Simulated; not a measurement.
# H6Rb2Hf2, r2SCAN: a self-consistent calculation at fixed positions

Program: an electronic-structure code (development build), plane waves with its own PAW datasets. The cell is a known structure type with other elements put in, at an estimated volume. It was generated, and needn't be a real material.

## Input

Lengths are in Å, energies in eV and positions fractional. Keys for the starting density, mixing and convergence are left out.

```yaml
crystal:
  lattice:
    - [5.22717, 0.0, 0.0]
    - [0.0, 6.087614, 0.0]
    - [-2.482221, 0.0, 7.653129]
  atoms:
    - { symbol: H, position: [0.907, 0.25, 0.6392] }
    - { symbol: H, position: [0.093, 0.75, 0.3608] }
    - { symbol: Rb, position: [0.1822, 0.75, 0.769] }
    - { symbol: Rb, position: [0.8178, 0.25, 0.231] }
    - { symbol: H, position: [0.6969, 0.4513, 0.8276] }
    - { symbol: H, position: [0.3031, 0.9513, 0.1724] }
    - { symbol: H, position: [0.3031, 0.5487, 0.1724] }
    - { symbol: H, position: [0.6969, 0.0487, 0.8276] }
    - { symbol: Hf, position: [0.761, 0.25, 0.7614] }
    - { symbol: Hf, position: [0.239, 0.75, 0.2386] }
kpoints:
  mp_grid: { grid: [4, 3, 3], shift: [0.5, 0.5, 0.0] }
magnetization:
  spin_polarized: false
scf:
  occupations: { method: fermi_dirac, width: 0.0248 }
  lower_state_search: "off"
hamiltonian:
  pseudopotentials: { kind: paw }
  xc: r2scan
basis:
  ecutwfc: 500
```

## Result

- Free energy: -38102.5110 eV per cell, -3810.2511 eV per atom (its zero depends on the PAW datasets)
- Energy extrapolated to zero smearing: -38102.5066 eV per cell
- Valence electrons: 76
- k-points at the start of the run: 12
- Spin: not polarised

Electrons near each atom are the smooth valence density's integral over a sphere (radii in Å: H 0.66, Rb 1.40, Hf 1.40). The spheres may overlap, only waves up to 11 Å⁻¹ are summed, and the values aren't ionic charges.

| Atom | Electrons |
|---|---|
| H 1 | 0.98 |
| H 2 | 0.98 |
| Rb 3 | 7.44 |
| Rb 4 | 7.44 |
| H 5 | 0.99 |
| H 6 | 0.99 |
| H 7 | 0.99 |
| H 8 | 0.99 |
| Hf 9 | 25.06 |
| Hf 10 | 25.06 |

Long-wave Fourier components of the smooth valence density, as its integral over the cell times exp(-iG·r), in electrons:

| h k l | d, Å | Re | Im |
|---|---|---|---|
| 0 0 1 | 7.653 | 5.84 | 0.00 |
| 1 0 0 | 4.972 | 8.61 | 0.00 |
| 1 0 -1 | 4.920 | 35.3 | 0.00 |
| 0 1 1 | 4.764 | 33.2 | 0.00 |
| 0 1 -1 | 4.764 | -33.2 | 0.00 |
| 1 1 0 | 3.851 | 51.4 | 0.00 |
| 1 -1 0 | 3.851 | -51.4 | 0.00 |
| 1 1 -1 | 3.827 | 4.47 | 0.00 |
| 1 -1 -1 | 3.827 | -4.47 | 0.00 |
| 0 0 2 | 3.827 | -51.9 | 0.00 |
| 1 0 1 | 3.683 | -34.0 | 0.00 |
| 1 0 -2 | 3.620 | -0.93 | 0.00 |
| 0 1 2 | 3.240 | 2.13 | 0.00 |
| 0 1 -2 | 3.240 | -2.13 | 0.00 |

This state isn't known to be the ground state.
